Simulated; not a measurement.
# Cs2Cu2, a composed functional: a self-consistent calculation at fixed positions

Program: an electronic-structure code (development build), plane waves with its own PAW datasets. The cell is a known structure type with other elements put in, then strained and with its atoms displaced. It was generated, and needn't be a real material.

## Input

Lengths are in Å, energies in eV and positions fractional. Keys for the starting density, mixing and convergence are left out.

```yaml
crystal:
  lattice:
    - [4.90949, 0.101681, 0.063192]
    - [-2.366687, 4.280544, -0.00011]
    - [0.079026, 0.045466, 6.3021]
  atoms:
    - { symbol: Cs, position: [0.341406, 0.695687, 0.300617] }
    - { symbol: Cs, position: [0.610409, 0.294854, 0.755273] }
    - { symbol: Cu, position: [0.946774, 0.94682, 0.98043], spin: 1.0 }
    - { symbol: Cu, position: [0.960129, 0.930846, 0.49958], spin: 1.0 }
kpoints:
  mp_grid: { grid: [3, 3, 2], shift: [0, 0, 0] }
magnetization:
  spin_polarized: true
scf:
  occupations: { method: fermi_dirac }
hamiltonian:
  pseudopotentials: { kind: paw }
  xc: { exchange: pbe, correlation: pbe, exx: { coeff: 0.159 } }
basis:
  ecutwfc: 420
```

## Result

The hybrid ran on the mesh above. Its free energy and density were then corrected to a 4×4×3 mesh, by adding the change that a PBE run showed between the two meshes.

- Free energy: -24592.8325 eV per cell, -6148.2081 eV per atom (its zero depends on the PAW datasets)
- Valence electrons: 56
- k-points at the start of the run: 10
- Spin: collinear, with every site's spin moment under 0.01 μB

Electrons near each atom are the smooth valence density's integral over a sphere (radii in Å: Cs 1.40, Cu 1.40). The spheres may overlap, only waves up to 11 Å⁻¹ are summed, and the values aren't ionic charges.

| Atom | Electrons |
|---|---|
| Cs 1 | 6.71 |
| Cs 2 | 6.74 |
| Cu 3 | 18.25 |
| Cu 4 | 18.34 |

Long-wave Fourier components of the smooth valence density, as its integral over the cell times exp(-iG·r), in electrons:

| h k l | d, Å | Re | Im |
|---|---|---|---|
| 0 0 1 | 6.300 | -2.02 | 2.48 |
| 1 0 0 | 4.344 | 25.4 | 8.63 |
| 0 1 0 | 4.328 | 27.8 | 12.4 |
| 1 -1 0 | 4.195 | 27.9 | -3.61 |
| 1 0 1 | 3.626 | -6.48 | 3.13 |
| 0 1 1 | 3.591 | 7.79 | -0.86 |
| 0 1 -1 | 3.545 | -5.96 | -4.76 |
| 1 0 -1 | 3.529 | 6.39 | 1.59 |
| 1 -1 1 | 3.516 | 7.44 | 4.33 |
| 1 -1 -1 | 3.468 | -5.66 | -0.76 |
| 0 0 2 | 3.150 | 23.5 | 5.83 |
| 1 0 2 | 2.586 | 27.9 | 10.1 |
| 0 1 2 | 2.564 | 23.6 | 13.1 |
| 1 -1 2 | 2.537 | 27.1 | 0.65 |

This state isn't known to be the ground state.
